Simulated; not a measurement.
# Pt2Sb2, a composed functional: a self-consistent calculation at fixed positions

Program: an electronic-structure code (development build), plane waves with its own PAW datasets. The cell is strained, with displaced atoms. It was generated, and needn't be a real material.

## Input

Lengths are in Å, energies in eV and positions fractional. Keys for the starting density, mixing and convergence are left out.

```yaml
crystal:
  lattice:
    - [2.066454, 3.586942, -0.012726]
    - [-2.070786, 3.589443, -0.023075]
    - [0.013711, -0.027386, 5.502814]
  atoms:
    - { symbol: Pt, position: [0.947885, 0.042822, 0.033184] }
    - { symbol: Pt, position: [0.929167, 0.014385, 0.545522] }
    - { symbol: Sb, position: [0.289047, 0.308477, 0.250035] }
    - { symbol: Sb, position: [0.626767, 0.720643, 0.779857] }
kpoints:
  mp_grid: { grid: [5, 5, 3], shift: [0.0, 0.5, 0.5] }
magnetization:
  spin_polarized: false
scf:
  occupations: { method: fermi_dirac }
  lower_state_search: "off"
hamiltonian:
  pseudopotentials: { kind: paw }
  xc: { exchange: b88, correlation: none }
basis:
  ecutwfc: 420
```

## Result

- Free energy: -37725.2676 eV per cell, -9431.3169 eV per atom (its zero depends on the PAW datasets)
- Energy extrapolated to zero smearing: -37725.2210 eV per cell
- Valence electrons: 66
- k-points at the start of the run: 38
- Spin: not polarised

Electrons near each atom are the smooth valence density's integral over a sphere (radii in Å: Pt 1.40, Sb 1.40). The spheres may overlap, only waves up to 11 Å⁻¹ are summed, and the values aren't ionic charges.

| Atom | Electrons |
|---|---|
| Pt 1 | 17.29 |
| Pt 2 | 17.15 |
| Sb 3 | 13.26 |
| Sb 4 | 13.28 |

Long-wave Fourier components of the smooth valence density, as its integral over the cell times exp(-iG·r), in electrons:

| h k l | d, Å | Re | Im |
|---|---|---|---|
| 0 0 1 | 5.503 | 2.59 | 0.94 |
| 1 1 0 | 3.588 | 10.2 | 2.65 |
| 0 1 0 | 3.586 | 19.0 | -3.96 |
| 1 0 0 | 3.582 | 13.7 | 6.85 |
| 1 1 -1 | 3.019 | -11.4 | -7.32 |
| 0 1 -1 | 3.017 | 16.8 | -2.77 |
| 1 0 -1 | 3.003 | 14.9 | 3.42 |
| 1 0 1 | 3.001 | -15.9 | -3.20 |
| 1 1 1 | 2.992 | 11.2 | -1.52 |
| 0 1 1 | 2.992 | -17.5 | 2.20 |
| 0 0 2 | 2.751 | 1.76 | -6.53 |
| 1 1 -2 | 2.194 | 17.9 | 11.9 |
| 0 1 -2 | 2.193 | 19.7 | 5.12 |
| 1 0 -2 | 2.183 | 16.8 | 14.9 |

This state isn't known to be the ground state.
